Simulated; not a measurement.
# HgSnCu2S4, r2SCAN +U: a self-consistent calculation at fixed positions

Program: an electronic-structure code (development build), plane waves with its own PAW datasets. The cell is strained, with displaced atoms. It was generated, and needn't be a real material.

## Input

Lengths are in Å, energies in eV and positions fractional. Keys for the starting density, mixing and convergence are left out.

```yaml
crystal:
  lattice:
    - [0.005764, 5.650207, 0.000801]
    - [5.617995, 0.005764, 0.010959]
    - [2.801215, 2.827206, -5.526638]
  atoms:
    - { symbol: Hg, position: [0.997557, 0.002046, 0.99685] }
    - { symbol: Sn, position: [0.497279, 0.496128, 0.005615] }
    - { symbol: Cu, position: [0.242372, 0.752268, 0.497288] }
    - { symbol: Cu, position: [0.74701, 0.245206, 0.505264] }
    - { symbol: S, position: [0.603308, 0.604119, 0.276542] }
    - { symbol: S, position: [0.397586, 0.876092, 0.727478] }
    - { symbol: S, position: [0.116802, 0.123231, 0.27155] }
    - { symbol: S, position: [0.873801, 0.399513, 0.734704] }
kpoints:
  mp_grid: { grid: [4, 4, 3], shift: [0.0, 0.0, 0.5] }
magnetization:
  spin_polarized: true
scf:
  occupations: { method: fermi_dirac }
hamiltonian:
  pseudopotentials: { kind: paw }
  xc: r2scan
  hubbard:
    projectors: all-electron-ortho-atomic
    sites: [{ species: Cu, l: d, u_eff: 5.73 }]
basis:
  ecutwfc: 500
```

## Result

- Free energy: -36754.3851 eV per cell, -4594.2981 eV per atom (its zero depends on the PAW datasets)
- Energy extrapolated to zero smearing: -36754.3850 eV per cell
- Valence electrons: 96
- k-points at the start of the run: 26
- Spin: collinear, with every site's spin moment under 0.01 μB

Electrons near each atom are the smooth valence density's integral over a sphere (radii in Å: Hg 1.40, Sn 1.40, Cu 1.40, S 1.32). The spheres may overlap, only waves up to 11 Å⁻¹ are summed, and the values aren't ionic charges.

| Atom | Electrons |
|---|---|
| Hg 1 | 18.57 |
| Sn 2 | 12.28 |
| Cu 3 | 18.60 |
| Cu 4 | 18.59 |
| S 5 | 5.39 |
| S 6 | 5.38 |
| S 7 | 5.40 |
| S 8 | 5.42 |

Long-wave Fourier components of the smooth valence density, as its integral over the cell times exp(-iG·r), in electrons:

| h k l | d, Å | Re | Im |
|---|---|---|---|
| 0 0 1 | 5.532 | -8.82 | 0.26 |
| 1 0 0 | 5.033 | 5.39 | 0.29 |
| 1 0 1 | 5.032 | 3.75 | 0.58 |
| 0 1 0 | 5.017 | 5.56 | -0.37 |
| 0 1 1 | 5.002 | 4.83 | -0.09 |
| 1 1 1 | 3.988 | -7.60 | -1.01 |
| 1 -1 0 | 3.980 | -7.54 | -0.40 |
| 1 1 0 | 3.240 | 52.1 | -10.1 |
| 1 -1 1 | 3.235 | 51.9 | -10.9 |
| 1 1 2 | 3.231 | 52.2 | 12.8 |
| 1 -1 -1 | 3.227 | 51.5 | 12.9 |
| 1 0 -1 | 3.089 | 5.63 | -0.33 |
| 0 1 -1 | 3.089 | 3.78 | -1.00 |
| 1 0 2 | 3.088 | 6.69 | 1.12 |

This state isn't known to be the ground state.
